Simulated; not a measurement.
# Mn2Br6Cs2, PBE: a self-consistent calculation at fixed positions

Program: an electronic-structure code (development build), plane waves with its own PAW datasets. The cell is strained, with displaced atoms. It was generated, and needn't be a real material.

## Input

Lengths are in Å, energies in eV and positions fractional. Keys for the starting density, mixing and convergence are left out.

```yaml
crystal:
  lattice:
    - [3.64788, 6.334763, 0.036725]
    - [-3.706598, 6.368664, 0.032248]
    - [0.003831, 0.034076, 6.298247]
  atoms:
    - { symbol: Mn, position: [0.00967, 0.986345, 0.999973] }
    - { symbol: Mn, position: [0.003529, 0.006194, 0.488753] }
    - { symbol: Br, position: [0.148574, 0.161685, 0.248162] }
    - { symbol: Br, position: [0.857123, 0.304721, 0.749001] }
    - { symbol: Br, position: [0.693427, 0.16152, 0.24592] }
    - { symbol: Br, position: [0.84068, 0.84434, 0.749285] }
    - { symbol: Br, position: [0.161276, 0.696472, 0.242466] }
    - { symbol: Br, position: [0.317029, 0.839852, 0.763916] }
    - { symbol: Cs, position: [0.336723, 0.331477, 0.748519] }
    - { symbol: Cs, position: [0.664016, 0.660683, 0.230986] }
kpoints:
  mp_grid: { grid: [3, 3, 3], shift: [0.5, 0.0, 0.5] }
magnetization:
  spin_polarized: false
scf:
  occupations: { method: fermi_dirac }
  lower_state_search: "off"
hamiltonian:
  pseudopotentials: { kind: paw }
  xc: pbe
basis:
  ecutwfc: 420
```

## Result

- Free energy: -35846.4595 eV per cell, -3584.6459 eV per atom (its zero depends on the PAW datasets)
- Energy extrapolated to zero smearing: -35846.3011 eV per cell
- Valence electrons: 90
- k-points at the start of the run: 14
- Spin: not polarised

Electrons near each atom are the smooth valence density's integral over a sphere (radii in Å: Mn 1.40, Br 1.40, Cs 1.40). The spheres may overlap, only waves up to 11 Å⁻¹ are summed, and the values aren't ionic charges.

| Atom | Electrons |
|---|---|
| Mn 1 | 14.51 |
| Mn 2 | 14.42 |
| Br 3 | 6.16 |
| Br 4 | 6.13 |
| Br 5 | 6.14 |
| Br 6 | 6.11 |
| Br 7 | 6.17 |
| Br 8 | 6.14 |
| Cs 9 | 6.68 |
| Cs 10 | 6.69 |

Long-wave Fourier components of the smooth valence density, as the integral over the cell of the density times exp(-iG·r), in electrons:

| h k l | d, Å | Re | Im |
|---|---|---|---|
| 0 1 0 | 6.390 | 28.9 | 0.34 |
| 1 1 0 | 6.351 | 29.8 | -1.37 |
| 1 0 0 | 6.339 | 29.1 | -1.10 |
| 0 0 1 | 6.298 | 1.71 | -0.90 |
| 1 1 1 | 4.497 | -2.47 | -1.66 |
| 0 1 1 | 4.495 | 1.88 | 2.03 |
| 1 0 1 | 4.482 | 1.82 | -1.45 |
| 0 1 -1 | 4.476 | -2.02 | 3.12 |
| 1 0 -1 | 4.453 | -2.57 | 0.57 |
| 1 1 -1 | 4.448 | 2.86 | 2.35 |
| 1 2 0 | 3.684 | 23.8 | 0.73 |
| 1 -1 0 | 3.677 | 23.8 | -0.71 |
| 2 1 0 | 3.655 | 23.7 | -1.96 |
| 0 2 0 | 3.195 | 7.77 | 1.00 |

This state isn't known to be the ground state. Spin polarisation was switched off, and a magnetic state may lie much lower.
